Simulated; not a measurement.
# NiTi, ωPBEh: a self-consistent calculation at fixed positions

Program: an electronic-structure code (development build), plane waves with its own PAW datasets. The cell is a known structure type with other elements put in, at an estimated volume. It was generated, and needn't be a real material.

## Input

Lengths are in Å, energies in eV and positions fractional. Keys for the starting density, mixing and convergence are left out.

```yaml
crystal:
  lattice:
    - [2.660152, 0.0, 0.0]
    - [0.0, 2.660152, 0.0]
    - [0.0, 0.0, 2.798284]
  atoms:
    - { symbol: Ni, position: [0.5, 0.5, 0.5] }
    - { symbol: Ti, position: [0.0, 0.0, 0.0] }
kpoints:
  mp_grid: { grid: [4, 4, 4], shift: [0, 0, 0] }
magnetization:
  spin_polarized: false
scf:
  occupations: { method: fermi_dirac, width: 0.1262 }
hamiltonian:
  pseudopotentials: { kind: paw }
  xc: wpbeh
basis:
  ecutwfc: 420
```

## Result

The hybrid ran on the mesh above. Its free energy and density were then corrected to a 7×7×6 mesh, by adding the change that a PBE run showed between the two meshes.

- Free energy: -8337.0037 eV per cell, -4168.5019 eV per atom (its zero depends on the PAW datasets)
- Valence electrons: 30
- k-points at the start of the run: 18
- Spin: not polarised

Electrons near each atom are the smooth valence density's integral over a sphere (radii in Å: Ni 1.38, Ti 1.40). The spheres may overlap, only waves up to 11 Å⁻¹ are summed, and the values aren't ionic charges.

| Atom | Electrons |
|---|---|
| Ni 1 | 18.94 |
| Ti 2 | 11.95 |

Long-wave Fourier components of the smooth valence density, as its integral over the cell times exp(-iG·r), in electrons:

| h k l | d, Å | Re | Im |
|---|---|---|---|
| 0 0 1 | 2.798 | -6.32 | 0.00 |
| 0 1 0 | 2.660 | -6.27 | 0.00 |
| 1 0 0 | 2.660 | -6.27 | 0.00 |
| 0 1 1 | 1.928 | 14.7 | 0.00 |
| 0 1 -1 | 1.928 | 14.7 | 0.00 |
| 1 0 1 | 1.928 | 14.7 | 0.00 |
| 1 0 -1 | 1.928 | 14.7 | 0.00 |
| 1 1 0 | 1.881 | 14.3 | 0.00 |
| 1 -1 0 | 1.881 | 14.3 | 0.00 |
| 1 1 1 | 1.561 | -4.88 | 0.00 |
| 1 1 -1 | 1.561 | -4.88 | 0.00 |
| 1 -1 1 | 1.561 | -4.88 | 0.00 |
| 1 -1 -1 | 1.561 | -4.88 | 0.00 |
| 0 0 2 | 1.399 | 9.65 | 0.00 |

This state isn't known to be the ground state.
